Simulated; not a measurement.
# Yb2C2B6H6, a composed functional: a self-consistent calculation at fixed positions

Program: an electronic-structure code (development build), plane waves with its own PAW datasets. The cell is a known structure type with other elements put in, at an estimated volume. It was generated, and needn't be a real material.

## Input

Lengths are in Å, energies in eV and positions fractional. Keys for the starting density, mixing and convergence are left out.

```yaml
crystal:
  lattice:
    - [2.564663, 4.442132, 0.0]
    - [-2.564673, 4.442132, 0.0]
    - [0.0, 0.0, 6.505178]
  atoms:
    - { symbol: Yb, position: [0.0, 0.0, 0.0] }
    - { symbol: Yb, position: [0.0, 0.0, 0.5] }
    - { symbol: C, position: [0.33333, 0.33334, 0.25] }
    - { symbol: C, position: [0.66667, 0.66666, 0.75] }
    - { symbol: B, position: [0.3174, 0.0806, 0.25] }
    - { symbol: B, position: [0.9194, 0.398, 0.75] }
    - { symbol: B, position: [0.602, 0.3174, 0.25] }
    - { symbol: B, position: [0.6826, 0.9194, 0.75] }
    - { symbol: B, position: [0.0806, 0.602, 0.25] }
    - { symbol: B, position: [0.398, 0.6826, 0.75] }
    - { symbol: H, position: [0.5294, 0.9097, 0.25] }
    - { symbol: H, position: [0.0903, 0.4391, 0.75] }
    - { symbol: H, position: [0.5609, 0.5294, 0.25] }
    - { symbol: H, position: [0.4706, 0.0903, 0.75] }
    - { symbol: H, position: [0.9097, 0.5609, 0.25] }
    - { symbol: H, position: [0.4391, 0.4706, 0.75] }
kpoints:
  mp_grid: { grid: [4, 4, 3], shift: [0.0, 0.0, 0.0] }
magnetization:
  spin_polarized: false
scf:
  occupations: { method: fermi_dirac }
  lower_state_search: "off"
hamiltonian:
  pseudopotentials: { kind: paw }
  xc:
    exchange: { pbe: { weight: 1.0, kappa: 1.054, mu: 0.2711 } }
    correlation: lyp
basis:
  ecutwfc: 420
```

## Result

- Free energy: -29257.0725 eV per cell, -1828.5670 eV per atom (its zero depends on the PAW datasets)
- Energy extrapolated to zero smearing: -29256.9578 eV per cell
- Valence electrons: 80
- k-points at the start of the run: 8
- Spin: not polarised

Electrons near each atom are the smooth valence density's integral over a sphere (radii in Å: Yb 1.40, C 1.06, B 1.15, H 0.66). The spheres may overlap, only waves up to 11 Å⁻¹ are summed, and the values aren't ionic charges.

| Atom | Electrons |
|---|---|
| Yb 1 | 22.32 |
| Yb 2 | 22.32 |
| C 3 | 5.07 |
| C 4 | 5.07 |
| B 5 | 3.96 |
| B 6 | 3.96 |
| B 7 | 3.96 |
| B 8 | 3.96 |
| B 9 | 3.96 |
| B 10 | 3.96 |
| H 11 | 0.99 |
| H 12 | 0.99 |
| H 13 | 0.99 |
| H 14 | 0.99 |
| H 15 | 0.99 |
| H 16 | 0.99 |

Long-wave Fourier components of the smooth valence density, as its integral over the cell times exp(-iG·r), in electrons:

| h k l | d, Å | Re | Im |
|---|---|---|---|
| 0 1 0 | 4.442 | 33.0 | 0.00 |
| 1 0 0 | 4.442 | 33.0 | 0.00 |
| 1 1 0 | 4.442 | 33.0 | 0.00 |
| 0 1 1 | 3.668 | -6.17 | 0.00 |
| 0 1 -1 | 3.668 | 6.17 | 0.00 |
| 1 0 1 | 3.668 | -6.17 | 0.00 |
| 1 0 -1 | 3.668 | 6.17 | 0.00 |
| 1 1 1 | 3.668 | 6.17 | 0.00 |
| 1 1 -1 | 3.668 | -6.17 | 0.00 |
| 0 0 2 | 3.253 | 13.7 | 0.00 |
| 0 1 2 | 2.624 | 34.4 | 0.00 |
| 0 1 -2 | 2.624 | 34.4 | 0.00 |
| 1 0 2 | 2.624 | 34.4 | 0.00 |
| 1 0 -2 | 2.624 | 34.4 | 0.00 |

This state isn't known to be the ground state.
